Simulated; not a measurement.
# PrSi2Au2, PBE: a self-consistent calculation at fixed positions

Program: an electronic-structure code (development build), plane waves with its own PAW datasets. The cell is strained, with displaced atoms. It was generated, and needn't be a real material.

## Input

Lengths are in Å, energies in eV and positions fractional. Keys for the starting density, mixing and convergence are left out.

```yaml
crystal:
  lattice:
    - [0.002013, 4.200652, -0.003425]
    - [4.202159, 0.002013, -0.013432]
    - [2.11799, 2.105388, -4.954671]
  atoms:
    - { symbol: Pr, position: [0.024853, 0.016216, 0.002397], spin: 2.0 }
    - { symbol: Si, position: [0.405701, 0.369423, 0.216932] }
    - { symbol: Si, position: [0.583547, 0.580172, 0.793036] }
    - { symbol: Au, position: [0.752352, 0.266387, 0.490466] }
    - { symbol: Au, position: [0.256679, 0.748211, 0.507343] }
kpoints:
  mp_grid: { grid: [5, 5, 4], shift: [0.0, 0.5, 0.5] }
magnetization:
  spin_polarized: true
scf:
  occupations: { method: fermi_dirac }
hamiltonian:
  pseudopotentials: { kind: paw }
  xc: pbe
basis:
  ecutwfc: 420
```

## Result

- Free energy: -34507.1775 eV per cell, -6901.4355 eV per atom (its zero depends on the PAW datasets)
- Energy extrapolated to zero smearing: -34507.0788 eV per cell
- Valence electrons: 59
- k-points at the start of the run: 50
- Spin: collinear
- Total spin moment of the cell: about 2.1 μB

Electrons near each atom are the smooth valence density's integral over a sphere (radii in Å: Pr 1.40, Si 1.40, Au 1.40). The spheres may overlap, only waves up to 11 Å⁻¹ are summed, and the values aren't ionic charges. The spin moments are the program's own, from other spheres that don't overlap.

| Atom | Electrons | Spin moment, μB |
|---|---|---|
| Pr 1 | 10.52 | 2.00 |
| Si 2 | 3.93 | -0.01 |
| Si 3 | 3.90 | -0.01 |
| Au 4 | 18.13 | 0.00 |
| Au 5 | 18.14 | 0.00 |

Long-wave Fourier components of the smooth valence density, as its integral over the cell times exp(-iG·r), in electrons:

| h k l | d, Å | Re | Im |
|---|---|---|---|
| 0 0 1 | 4.946 | -20.8 | -0.40 |
| 0 1 1 | 3.877 | 4.70 | -1.30 |
| 1 0 1 | 3.869 | 6.64 | -1.37 |
| 1 0 0 | 3.864 | 3.90 | -1.30 |
| 0 1 0 | 3.859 | 2.99 | -1.19 |
| 1 1 1 | 2.972 | -15.8 | 0.44 |
| 1 -1 0 | 2.969 | -15.6 | -0.99 |
| 0 1 2 | 2.602 | 5.87 | -0.58 |
| 1 0 2 | 2.596 | 2.50 | -0.81 |
| 1 0 -1 | 2.592 | 3.87 | -0.58 |
| 0 1 -1 | 2.586 | 7.02 | -0.43 |
| 1 1 2 | 2.554 | 24.1 | -2.41 |
| 1 -1 -1 | 2.550 | 24.6 | 0.01 |
| 1 -1 1 | 2.542 | 24.0 | 0.17 |

This state isn't known to be the ground state. An open f shell has many self-consistent states, and a run often ends in a higher one.
